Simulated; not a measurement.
# F6NiPt, PBE +U with spin-orbit coupling: a self-consistent calculation at fixed positions

Program: an electronic-structure code (development build), plane waves with its own PAW datasets. The cell is a crystal's, with a point defect. It was generated, and needn't be a real material.

## Input

Lengths are in Å, energies in eV and positions fractional. Keys for the starting density, mixing and convergence are left out.

```yaml
crystal:
  lattice:
    - [4.930036, 0.013816, -0.013566]
    - [-2.453053, 4.291618, 0.020534]
    - [-2.473578, 1.440621, 4.639969]
  atoms:
    - { symbol: F, position: [0.493017, 0.469662, 0.502379] }
    - { symbol: Ni, position: [0.271127, 0.125965, 0.760416], spin: 2, spin_axis: [0.1345, -0.61323, -0.77837] }
    - { symbol: F, position: [0.876982, 0.402306, 0.728969] }
    - { symbol: F, position: [0.535982, 0.742466, 0.723154] }
    - { symbol: F, position: [0.777378, 0.874798, 0.249923] }
    - { symbol: F, position: [0.089944, 0.625304, 0.218334] }
    - { symbol: F, position: [0.367715, 0.288525, 0.23998] }
    - { symbol: Pt, position: [0.982175, 0.99847, 0.005352] }
kpoints:
  mp_grid: { grid: [5, 5, 4], shift: [0.0, 0.5, 0.5] }
magnetization:
  noncollinear: true
  spin_orbit: true
scf:
  occupations: { method: fermi_dirac }
hamiltonian:
  pseudopotentials: { kind: paw_fr }
  xc: pbe
  hubbard:
    projectors: all-electron-ortho-atomic
    sites: [{ species: Ni, l: d, u_eff: 4.0 }]
basis:
  ecutwfc: 420
```

## Result

- Free energy: -23231.7742 eV per cell, -2903.9718 eV per atom (its zero depends on the PAW datasets)
- Energy extrapolated to zero smearing: -23231.7130 eV per cell
- Valence electrons: 78
- k-points at the start of the run: 100
- Spin: spinor wavefunctions
- Total spin moment of the cell: about (-0.5, -0.5, -1.6) μB

Electrons near each atom are the smooth valence density's integral over a sphere (radii in Å: F 0.96, Ni 1.38, Pt 1.40). The spheres may overlap, only waves up to 11 Å⁻¹ are summed, and the values aren't ionic charges. The spin moments are the program's own, under a smooth weight round each atom that overlaps its neighbours', so an atom can show some of a neighbour's spin and they needn't add up to the total.

| Atom | Electrons | Spin moment (x, y, z), μB |
|---|---|---|
| F 1 | 6.61 | -0.07, -0.14, -0.44 |
| Ni 2 | 17.70 | -0.35, -0.24, -0.91 |
| F 3 | 6.64 | -0.01, -0.04, -0.11 |
| F 4 | 6.58 | -0.02, -0.03, -0.07 |
| F 5 | 6.81 | 0.00, 0.00, 0.00 |
| F 6 | 6.71 | 0.00, -0.01, -0.04 |
| F 7 | 6.62 | -0.02, -0.04, -0.14 |
| Pt 8 | 17.94 | -0.03, -0.04, -0.08 |

Eigenvalues of the Hubbard occupation matrices (spin and orbital together):

- Ni 2 3d: 0.13 0.71 0.88 0.96 0.98 0.99 0.99 0.99 1.00 1.00

Long-wave Fourier components of the smooth valence density, as its integral over the cell times exp(-iG·r), in electrons:

| h k l | d, Å | Re | Im |
|---|---|---|---|
| 0 0 1 | 4.628 | 8.53 | 8.93 |
| 0 1 0 | 4.099 | 11.0 | -6.43 |
| 1 0 0 | 4.094 | 5.56 | -9.92 |
| 1 -1 -1 | 4.087 | 1.16 | -0.03 |
| 0 1 1 | 3.665 | 29.0 | 6.45 |
| 1 0 -1 | 3.650 | 11.7 | 4.72 |
| 1 -1 0 | 3.622 | 26.8 | -6.99 |
| 1 -1 -2 | 2.703 | 4.13 | 4.36 |
| 1 0 1 | 2.696 | 22.2 | -6.06 |
| 0 1 -1 | 2.692 | 5.57 | -5.07 |
| 1 1 0 | 2.483 | -4.75 | -2.18 |
| 1 -2 -1 | 2.471 | 0.47 | -11.3 |
| 2 -1 -1 | 2.465 | -6.45 | 7.24 |
| 0 1 2 | 2.339 | 2.57 | 7.20 |

This state isn't known to be the ground state.
